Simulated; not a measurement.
# Se6Cu6, r2SCAN +U: a self-consistent calculation at fixed positions

Program: an electronic-structure code (development build), plane waves with its own PAW datasets. The cell is disordered. It was generated, and needn't be a real material.

## Input

Lengths are in Å, energies in eV and positions fractional. Keys for the starting density, mixing and convergence are left out.

```yaml
crystal:
  lattice:
    - [6.19992, -0.006347, 0.500187]
    - [-0.816931, 6.035544, -0.391203]
    - [0.814028, 0.237811, 6.032177]
  atoms:
    - { symbol: Se, position: [0.941225, 0.91001, 0.665022] }
    - { symbol: Se, position: [0.059132, 0.203021, 0.948906] }
    - { symbol: Se, position: [0.455102, 0.330973, 0.985415] }
    - { symbol: Se, position: [0.3196, 0.057978, 0.407999] }
    - { symbol: Se, position: [0.824453, 0.583409, 0.936283] }
    - { symbol: Se, position: [0.864042, 0.29568, 0.637568] }
    - { symbol: Cu, position: [0.196069, 0.6103, 0.506672] }
    - { symbol: Cu, position: [0.665614, 0.951162, 0.063276] }
    - { symbol: Cu, position: [0.360771, 0.925269, 0.802055] }
    - { symbol: Cu, position: [0.633338, 0.733426, 0.456597] }
    - { symbol: Cu, position: [0.042837, 0.83912, 0.186795] }
    - { symbol: Cu, position: [0.694815, 0.328191, 0.29484] }
kpoints:
  mp_grid: { grid: [3, 3, 3], shift: [0.5, 0.0, 0.0] }
magnetization:
  spin_polarized: false
scf:
  occupations: { method: cold, width: 0.1054 }
  lower_state_search: "off"
hamiltonian:
  pseudopotentials: { kind: paw }
  xc: r2scan
  hubbard:
    projectors: all-electron-ortho-atomic
    sites: [{ species: Cu, l: d, u_eff: 3.97 }]
basis:
  ecutwfc: 500
```

## Result

- Free energy: -72647.0414 eV per cell, -6053.9201 eV per atom (its zero depends on the PAW datasets)
- Energy extrapolated to zero smearing: -72647.0379 eV per cell
- Valence electrons: 210
- k-points at the start of the run: 14
- Spin: not polarised

Electrons near each atom are the smooth valence density's integral over a sphere (radii in Å: Se 1.40, Cu 1.40). The spheres may overlap, only waves up to 11 Å⁻¹ are summed, and the values aren't ionic charges.

| Atom | Electrons |
|---|---|
| Se 1 | 15.18 |
| Se 2 | 15.11 |
| Se 3 | 14.98 |
| Se 4 | 14.97 |
| Se 5 | 15.18 |
| Se 6 | 15.16 |
| Cu 7 | 18.24 |
| Cu 8 | 18.39 |
| Cu 9 | 18.29 |
| Cu 10 | 18.28 |
| Cu 11 | 18.35 |
| Cu 12 | 18.40 |

Eigenvalues of the Hubbard occupation matrices (for one spin):

- Cu 7 3d: 0.98 0.99 0.99 0.99 1.00
- Cu 8 3d: 0.98 0.98 0.99 0.99 0.99
- Cu 9 3d: 0.98 0.98 0.99 0.99 1.00
- Cu 10 3d: 0.98 0.99 0.99 0.99 1.00
- Cu 11 3d: 0.97 0.99 0.99 0.99 1.00
- Cu 12 3d: 0.96 0.98 0.99 0.99 0.99

Long-wave Fourier components of the smooth valence density, as the integral over the cell of the density times exp(-iG·r), in electrons:

| h k l | d, Å | Re | Im |
|---|---|---|---|
| 0 1 0 | 6.043 | 24.3 | 11.3 |
| 1 0 0 | 6.023 | 7.46 | 16.6 |
| 0 0 1 | 5.951 | 1.65 | -0.64 |
| 1 0 1 | 4.760 | 10.9 | 23.2 |
| 1 -1 0 | 4.583 | -7.96 | -22.8 |
| 0 1 -1 | 4.269 | 11.6 | -21.8 |
| 0 1 1 | 4.212 | 13.9 | -15.0 |
| 1 1 0 | 4.006 | 3.52 | -9.64 |
| 1 -1 1 | 3.971 | -0.70 | -14.9 |
| 1 0 -1 | 3.850 | -12.5 | -1.08 |
| 1 1 1 | 3.544 | 7.41 | -0.54 |
| 1 -1 -1 | 3.366 | 32.1 | -4.97 |
| 1 1 -1 | 3.140 | -35.3 | 17.8 |
| 0 2 0 | 3.021 | -11.3 | 30.5 |

This state isn't known to be the ground state.
